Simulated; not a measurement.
# IrY, r2SCAN: a self-consistent calculation at fixed positions

Program: an electronic-structure code (development build), plane waves with its own PAW datasets. The cell matches entry 1523282 of the Crystallography Open Database, at 1.044 times its volume per atom.

## Input

Lengths are in Å, energies in eV and positions fractional. Keys for the starting density, mixing and convergence are left out.

```yaml
crystal:
  lattice:
    - [3.448991, 0.0, 0.0]
    - [0.0, 3.448991, 0.0]
    - [0.0, 0.0, 3.448991]
  atoms:
    - { symbol: Ir, position: [0.0, 0.0, 0.0] }
    - { symbol: "Y", position: [0.5, 0.5, 0.5] }
kpoints:
  mp_grid: { grid: [5, 5, 5], shift: [0.0, 0.0, 0.0] }
magnetization:
  spin_polarized: false
scf:
  occupations: { method: fermi_dirac }
  lower_state_search: "off"
hamiltonian:
  pseudopotentials: { kind: paw }
  xc: r2scan
basis:
  ecutwfc: 500
```

## Result

- Free energy: -15810.3625 eV per cell, -7905.1812 eV per atom (its zero depends on the PAW datasets)
- Energy extrapolated to zero smearing: -15810.3623 eV per cell
- Valence electrons: 28
- k-points at the start of the run: 10
- Spin: not polarised

Electrons near each atom are the smooth valence density's integral over a sphere (radii in Å: Ir 1.40, Y 1.40). The spheres may overlap, only waves up to 11 Å⁻¹ are summed, and the values aren't ionic charges.

| Atom | Electrons |
|---|---|
| Ir 1 | 15.94 |
| Y 2 | 8.96 |

Long-wave Fourier components of the smooth valence density, as its integral over the cell times exp(-iG·r), in electrons:

| h k l | d, Å | Re | Im |
|---|---|---|---|
| 0 0 1 | 3.449 | 5.26 | 0.00 |
| 0 1 0 | 3.449 | 5.26 | 0.00 |
| 1 0 0 | 3.449 | 5.26 | 0.00 |
| 0 1 1 | 2.439 | 11.8 | 0.00 |
| 0 1 -1 | 2.439 | 11.8 | 0.00 |
| 1 0 1 | 2.439 | 11.8 | 0.00 |
| 1 0 -1 | 2.439 | 11.8 | 0.00 |
| 1 1 0 | 2.439 | 11.8 | 0.00 |
| 1 -1 0 | 2.439 | 11.8 | 0.00 |
| 1 1 1 | 1.991 | 2.71 | 0.00 |
| 1 1 -1 | 1.991 | 2.71 | 0.00 |
| 1 -1 1 | 1.991 | 2.71 | 0.00 |
| 1 -1 -1 | 1.991 | 2.71 | 0.00 |
| 0 0 2 | 1.724 | 6.10 | 0.00 |

This state isn't known to be the ground state.
